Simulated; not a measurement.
# As4BrSn6K, r2SCAN: a self-consistent calculation at fixed positions

Program: an electronic-structure code (development build), plane waves with its own PAW datasets. The cell is a known structure type with other elements put in, at an estimated volume. It was generated, and needn't be a real material.

## Input

Lengths are in Å, energies in eV and positions fractional. Keys for the starting density, mixing and convergence are left out.

```yaml
crystal:
  lattice:
    - [3.03594, 5.258398, 0.0]
    - [-3.03594, 5.258398, 0.0]
    - [0.0, 0.0, 10.354518]
  atoms:
    - { symbol: As, position: [0.3333, 0.3334, 0.208] }
    - { symbol: As, position: [0.6666, 0.6667, 0.208] }
    - { symbol: As, position: [0.3333, 0.3334, 0.792] }
    - { symbol: As, position: [0.6667, 0.6667, 0.792] }
    - { symbol: Br, position: [0.0, 0.0, 0.0] }
    - { symbol: Sn, position: [0.5, 0.5, 0.318] }
    - { symbol: Sn, position: [0.5, 0.0, 0.318] }
    - { symbol: Sn, position: [0.0, 0.5, 0.318] }
    - { symbol: Sn, position: [0.0, 0.5, 0.682] }
    - { symbol: Sn, position: [0.5, 0.0, 0.682] }
    - { symbol: Sn, position: [0.5, 0.5, 0.682] }
    - { symbol: K, position: [0.0, 0.0, 0.5] }
kpoints:
  mp_grid: { grid: [4, 4, 2], shift: [0.0, 0.0, 0.0] }
magnetization:
  spin_polarized: false
scf:
  occupations: { method: fermi_dirac, width: 0.0775 }
  lower_state_search: "off"
hamiltonian:
  pseudopotentials: { kind: paw }
  xc: r2scan
basis:
  ecutwfc: 500
```

## Result

- Free energy: -59993.0412 eV per cell, -4999.4201 eV per atom (its zero depends on the PAW datasets)
- Energy extrapolated to zero smearing: -59992.9854 eV per cell
- Valence electrons: 160
- k-points at the start of the run: 14
- Spin: not polarised

Electrons near each atom are the smooth valence density's integral over a sphere (radii in Å: As 1.40, Br 1.40, Sn 1.40, K 1.40). The spheres may overlap, only waves up to 11 Å⁻¹ are summed, and the values aren't ionic charges.

| Atom | Electrons |
|---|---|
| As 1 | 15.48 |
| As 2 | 15.48 |
| As 3 | 15.48 |
| As 4 | 15.48 |
| Br 5 | 6.00 |
| Sn 6 | 13.13 |
| Sn 7 | 13.13 |
| Sn 8 | 13.13 |
| Sn 9 | 13.13 |
| Sn 10 | 13.13 |
| Sn 11 | 13.13 |
| K 12 | 7.90 |

Long-wave Fourier components of the smooth valence density, as its integral over the cell times exp(-iG·r), in electrons:

| h k l | d, Å | Re | Im |
|---|---|---|---|
| 0 0 1 | 10.354 | -19.6 | 0.00 |
| 0 1 0 | 5.258 | -36.2 | 0.01 |
| 1 1 0 | 5.258 | -36.2 | 0.00 |
| 1 0 0 | 5.258 | -36.2 | 0.00 |
| 0 0 2 | 5.177 | -75.8 | 0.00 |
| 0 1 1 | 4.689 | 0.82 | 0.00 |
| 0 1 -1 | 4.689 | 0.82 | 0.00 |
| 1 0 1 | 4.689 | 0.82 | 0.01 |
| 1 0 -1 | 4.689 | 0.82 | -0.01 |
| 1 1 1 | 4.689 | 0.82 | -0.01 |
| 1 1 -1 | 4.689 | 0.82 | 0.01 |
| 0 1 2 | 3.689 | 42.0 | -0.01 |
| 0 1 -2 | 3.689 | 42.0 | -0.01 |
| 1 0 2 | 3.689 | 42.0 | 0.01 |

This state isn't known to be the ground state.
